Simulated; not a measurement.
# Yb2N2, PBE +U: a self-consistent calculation at fixed positions

Program: an electronic-structure code (development build), plane waves with its own PAW datasets. The cell is a known structure type with other elements put in, at an estimated volume. It was generated, and needn't be a real material.

## Input

Lengths are in Å, energies in eV and positions fractional. Keys for the starting density, mixing and convergence are left out.

```yaml
crystal:
  lattice:
    - [4.73434639, 2.3671732, 2.3671732]
    - [2.3671732, 4.73434639, 2.3671732]
    - [2.3671732, 2.3671732, 4.73434639]
  symmetry: { detect: false, time_reversal: true }
  atoms:
    - { symbol: Yb, position: [0.0, 0.0, 0.0], spin: 1.0 }
    - { symbol: Yb, position: [0.5, 0.5, 0.5], spin: -1.0 }
    - { symbol: "N", position: [0.25, 0.25, 0.25] }
    - { symbol: "N", position: [0.75, 0.75, 0.75] }
kpoints:
  mp_grid: { grid: [6, 6, 6], shift: [0.0, 0.0, 0.0] }
magnetization:
  spin_polarized: true
scf:
  occupations: { method: fermi_dirac, width: 0.034 }
hamiltonian:
  pseudopotentials: { kind: paw }
  xc: pbe
  hubbard:
    projectors: all-electron-ortho-atomic
    sites: [{ species: Yb, l: f, u_eff: 4.81 }]
basis:
  ecutwfc: 420
```

## Result

- Free energy: -28361.3283 eV per cell, -7090.3321 eV per atom (its zero depends on the PAW datasets)
- Energy extrapolated to zero smearing: -28361.3278 eV per cell
- Valence electrons: 58
- k-points at the start of the run: 112
- Spin: collinear
- Total spin moment of the cell: about 0.0 μB

Electrons near each atom are the smooth valence density's integral over a sphere (radii in Å: Yb 1.40, N 1.02). The spheres may overlap, only waves up to 11 Å⁻¹ are summed, and the values aren't ionic charges. The spin moments are the program's own, from other spheres that don't overlap.

| Atom | Electrons | Spin moment, μB |
|---|---|---|
| Yb 1 | 22.21 | 0.95 |
| Yb 2 | 22.21 | -0.95 |
| N 3 | 4.90 | 0.00 |
| N 4 | 4.90 | 0.00 |

Long-wave Fourier components of the smooth valence density, as its integral over the cell times exp(-iG·r), in electrons:

| h k l | d, Å | Re | Im |
|---|---|---|---|
| 2 2 2 | 2.733 | 24.3 | 0.00 |
| 0 1 1 | 2.733 | 24.3 | 0.00 |
| 1 0 1 | 2.733 | 24.2 | 0.00 |
| 1 1 0 | 2.733 | 24.2 | 0.00 |
| 1 1 2 | 2.367 | 33.0 | 0.00 |
| 2 1 1 | 2.367 | 33.0 | 0.00 |
| 1 2 1 | 2.367 | 33.0 | 0.00 |
| 2 3 3 | 1.674 | 21.4 | 0.00 |
| 3 3 2 | 1.674 | 21.4 | 0.00 |
| 3 2 3 | 1.674 | 21.4 | 0.00 |
| 0 1 -1 | 1.674 | 21.4 | 0.00 |
| 1 0 -1 | 1.674 | 21.4 | 0.00 |
| 1 -1 0 | 1.674 | 21.4 | 0.00 |
| 1 1 -1 | 1.444 | -0.04 | 0.00 |

This state isn't known to be the ground state.
